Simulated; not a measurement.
# Pb2S2Br, BLYP: a self-consistent calculation at fixed positions

Program: an electronic-structure code (development build), plane waves with its own PAW datasets. The cell is a known structure type with other elements put in, at an estimated volume. It was generated, and needn't be a real material.

## Input

Lengths are in Å, energies in eV and positions fractional. Keys for the starting density, mixing and convergence are left out.

```yaml
crystal:
  lattice:
    - [0.0, 4.296471, 0.0]
    - [4.296471, 0.0, 0.0]
    - [2.148235, 2.148235, -7.142471]
  atoms:
    - { symbol: Pb, position: [0.15, 0.15, 0.7] }
    - { symbol: Pb, position: [0.85, 0.85, 0.3] }
    - { symbol: S, position: [0.75, 0.25, 0.5] }
    - { symbol: S, position: [0.25, 0.75, 0.5] }
    - { symbol: Br, position: [0.5, 0.5, 0.0] }
kpoints:
  mp_grid: { grid: [5, 5, 3], shift: [0.0, 0.0, 0.5] }
magnetization:
  spin_polarized: false
scf:
  occupations: { method: cold, width: 0.028 }
  lower_state_search: "off"
hamiltonian:
  pseudopotentials: { kind: paw }
  xc: blyp
basis:
  ecutwfc: 420
```

## Result

- Free energy: -28477.3349 eV per cell, -5695.4670 eV per atom (its zero depends on the PAW datasets)
- Energy extrapolated to zero smearing: -28477.3345 eV per cell
- Valence electrons: 47
- k-points at the start of the run: 24
- Spin: not polarised

Electrons near each atom are the smooth valence density's integral over a sphere (radii in Å: Pb 1.40, S 1.32, Br 1.40). The spheres may overlap, only waves up to 11 Å⁻¹ are summed, and the values aren't ionic charges.

| Atom | Electrons |
|---|---|
| Pb 1 | 12.08 |
| Pb 2 | 12.08 |
| S 3 | 5.51 |
| S 4 | 5.51 |
| Br 5 | 6.01 |

Long-wave Fourier components of the smooth valence density, as its integral over the cell times exp(-iG·r), in electrons:

| h k l | d, Å | Re | Im |
|---|---|---|---|
| 0 0 1 | 7.143 | -11.8 | 0.00 |
| 0 1 0 | 4.114 | 6.90 | 0.00 |
| 1 0 0 | 4.114 | 6.90 | 0.00 |
| 0 1 1 | 4.114 | 6.90 | 0.00 |
| 1 0 1 | 4.114 | 6.90 | 0.00 |
| 0 0 2 | 3.571 | -3.50 | 0.00 |
| 0 1 -1 | 3.190 | -18.3 | 0.00 |
| 1 0 -1 | 3.190 | -18.3 | 0.00 |
| 0 1 2 | 3.190 | -18.3 | 0.00 |
| 1 0 2 | 3.190 | -18.3 | 0.00 |
| 1 1 1 | 3.038 | 12.6 | 0.00 |
| 1 -1 0 | 3.038 | 12.6 | 0.00 |
| 1 1 0 | 2.796 | 2.97 | 0.00 |
| 1 1 2 | 2.796 | 2.97 | 0.00 |

This state isn't known to be the ground state.
